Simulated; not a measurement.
# Cd2Sb4S6Cl4, a composed functional: a self-consistent calculation at fixed positions

Program: an electronic-structure code (development build), plane waves with its own PAW datasets. The cell is a known structure type with other elements put in, then strained and with its atoms displaced. It was generated, and needn't be a real material.

## Input

Lengths are in Å, energies in eV and positions fractional. Keys for the starting density, mixing and convergence are left out.

```yaml
crystal:
  lattice:
    - [-0.043611, 3.775961, 0.07692]
    - [10.209437, -2.001709, 0.005688]
    - [-4.538846, 1.734895, -10.333506]
  atoms:
    - { symbol: Cd, position: [0.281881, 0.128454, 0.433035] }
    - { symbol: Cd, position: [0.589963, 0.855659, 0.534704] }
    - { symbol: Sb, position: [0.054075, 0.314453, 0.217826] }
    - { symbol: Sb, position: [0.954062, 0.683736, 0.770361] }
    - { symbol: Sb, position: [0.736775, 0.309299, 0.901317] }
    - { symbol: Sb, position: [0.303383, 0.685712, 0.081461] }
    - { symbol: S, position: [0.268312, 0.509292, 0.864539] }
    - { symbol: S, position: [0.732263, 0.504183, 0.159189] }
    - { symbol: S, position: [0.088534, 0.162681, 0.966649] }
    - { symbol: S, position: [0.859834, 0.831568, 0.035827] }
    - { symbol: S, position: [0.490473, 0.149001, 0.214262] }
    - { symbol: S, position: [0.527198, 0.86188, 0.801843] }
    - { symbol: Cl, position: [0.148948, 0.065402, 0.628349] }
    - { symbol: Cl, position: [0.824651, 0.93322, 0.338843] }
    - { symbol: Cl, position: [0.910284, 0.342403, 0.560276] }
    - { symbol: Cl, position: [0.070752, 0.649494, 0.439878] }
kpoints:
  mp_grid: { grid: [5, 2, 2], shift: [0.0, 0.0, 0.5] }
magnetization:
  spin_polarized: false
scf:
  occupations: { method: cold, width: 0.0292 }
  lower_state_search: "off"
hamiltonian:
  pseudopotentials: { kind: paw }
  xc: { exchange: { b88: 0.7, rpbe: 0.3 }, correlation: lyp }
basis:
  ecutwfc: 420
```

## Result

- Free energy: -52309.2514 eV per cell, -3269.3282 eV per atom (its zero depends on the PAW datasets)
- Energy extrapolated to zero smearing: -52309.2514 eV per cell
- Valence electrons: 164
- k-points at the start of the run: 10
- Spin: not polarised

Electrons near each atom are the smooth valence density's integral over a sphere (radii in Å: Cd 1.40, Sb 1.40, S 1.32, Cl 1.28). The spheres may overlap, only waves up to 11 Å⁻¹ are summed, and the values aren't ionic charges.

| Atom | Electrons |
|---|---|
| Cd 1 | 18.71 |
| Cd 2 | 18.53 |
| Sb 3 | 12.97 |
| Sb 4 | 12.90 |
| Sb 5 | 12.86 |
| Sb 6 | 13.07 |
| S 7 | 5.37 |
| S 8 | 5.21 |
| S 9 | 5.25 |
| S 10 | 5.29 |
| S 11 | 5.37 |
| S 12 | 5.27 |
| Cl 13 | 6.24 |
| Cl 14 | 6.30 |
| Cl 15 | 6.18 |
| Cl 16 | 6.18 |

Long-wave Fourier components of the smooth valence density, as its integral over the cell times exp(-iG·r), in electrons:

| h k l | d, Å | Re | Im |
|---|---|---|---|
| 0 0 1 | 10.346 | -7.44 | -3.84 |
| 0 1 0 | 9.318 | 8.97 | 1.16 |
| 0 1 -1 | 8.951 | -15.2 | 2.17 |
| 0 1 1 | 5.848 | -47.7 | -3.99 |
| 0 1 -2 | 5.579 | 0.82 | 0.55 |
| 0 0 2 | 5.173 | 17.9 | 5.28 |
| 0 2 -1 | 5.086 | -6.39 | 1.53 |
| 0 2 0 | 4.659 | -30.9 | -1.99 |
| 0 2 -2 | 4.476 | -13.4 | -0.67 |
| 0 1 2 | 3.903 | 31.3 | 8.63 |
| 0 1 -3 | 3.767 | -23.1 | 0.51 |
| 0 2 1 | 3.722 | -16.0 | -2.00 |
| 1 -1 1 | 3.692 | -3.53 | -4.78 |
| 1 0 0 | 3.691 | 9.30 | -4.61 |

This state isn't known to be the ground state.
